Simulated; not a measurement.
# Na3H3GaTiFe2, PBE: a self-consistent calculation at fixed positions

Program: an electronic-structure code (development build), plane waves with its own PAW datasets. The cell is a stack of two films. It was generated, and needn't be a real material.

## Input

Lengths are in Å, energies in eV and positions fractional. Keys for the starting density, mixing and convergence are left out.

```yaml
crystal:
  lattice:
    - [3.881883, 0.000533, 0.028915]
    - [1.941403, 3.288031, 0.033673]
    - [0.088006, 0.067532, 11.532452]
  atoms:
    - { symbol: Na, position: [0.540667, 0.83956, 0.150838] }
    - { symbol: Na, position: [0.888283, 0.155327, 0.364092] }
    - { symbol: Na, position: [0.191588, 0.545177, 0.556781] }
    - { symbol: H, position: [0.782385, 0.234879, 0.05074] }
    - { symbol: H, position: [0.193771, 0.533922, 0.25321] }
    - { symbol: H, position: [0.492551, 0.866412, 0.448253] }
    - { symbol: Ga, position: [0.612449, 0.314574, 0.664131] }
    - { symbol: Ti, position: [0.296089, 0.974574, 0.827316] }
    - { symbol: Fe, position: [0.99269, 0.627399, 0.748761] }
    - { symbol: Fe, position: [0.579853, 0.317954, 0.925753] }
kpoints:
  mp_grid: { grid: [5, 6, 2], shift: [0.5, 0.0, 0.5] }
magnetization:
  spin_polarized: true
  magnetic_field: 14.14
scf:
  occupations: { method: gaussian, width: 0.1047 }
hamiltonian:
  pseudopotentials: { kind: paw }
  xc: pbe
total_charge: -2
basis:
  ecutwfc: 420
```

## Result

- Free energy: -19730.1790 eV per cell, -1973.0179 eV per atom (its zero depends on the PAW datasets)
- Energy extrapolated to zero smearing: -19730.1621 eV per cell
- Valence electrons: 89
- k-points at the start of the run: 30
- Spin: collinear
- Total spin moment of the cell: about 1.9 μB

Electrons near each atom are the smooth valence density's integral over a sphere (radii in Å: Na 1.40, H 0.66, Ga 1.40, Ti 1.40, Fe 1.40). The spheres may overlap, only waves up to 11 Å⁻¹ are summed, and the values aren't ionic charges. The spin moments are the program's own, from other spheres that don't overlap.

| Atom | Electrons | Spin moment, μB |
|---|---|---|
| Na 1 | 8.34 | 0.00 |
| Na 2 | 8.38 | 0.01 |
| Na 3 | 9.25 | 0.00 |
| H 4 | 0.69 | -0.01 |
| H 5 | 0.62 | 0.00 |
| H 6 | 0.62 | 0.00 |
| Ga 7 | 12.79 | -0.01 |
| Ti 8 | 11.44 | -0.43 |
| Fe 9 | 16.35 | 0.77 |
| Fe 10 | 15.84 | 1.36 |

Long-wave Fourier components of the smooth valence density, as its integral over the cell times exp(-iG·r), in electrons:

| h k l | d, Å | Re | Im |
|---|---|---|---|
| 0 0 1 | 11.531 | 3.91 | 31.5 |
| 0 0 2 | 5.765 | -14.1 | 4.77 |
| 0 0 3 | 3.844 | -0.03 | -0.99 |
| 1 1 0 | 3.343 | 9.60 | 12.4 |
| 1 0 0 | 3.342 | -7.40 | 4.77 |
| 0 1 0 | 3.288 | -8.72 | -7.72 |
| 1 1 1 | 3.227 | -17.0 | -5.86 |
| 1 0 1 | 3.216 | -10.8 | 4.67 |
| 1 0 -1 | 3.204 | -19.9 | 1.88 |
| 1 1 -1 | 3.195 | 13.4 | -7.57 |
| 0 1 1 | 3.171 | 8.85 | -15.1 |
| 0 1 -1 | 3.152 | 3.80 | 13.8 |
| 1 1 2 | 2.916 | 17.0 | 13.5 |
| 1 0 2 | 2.901 | -10.1 | 4.60 |

This state isn't known to be the ground state.
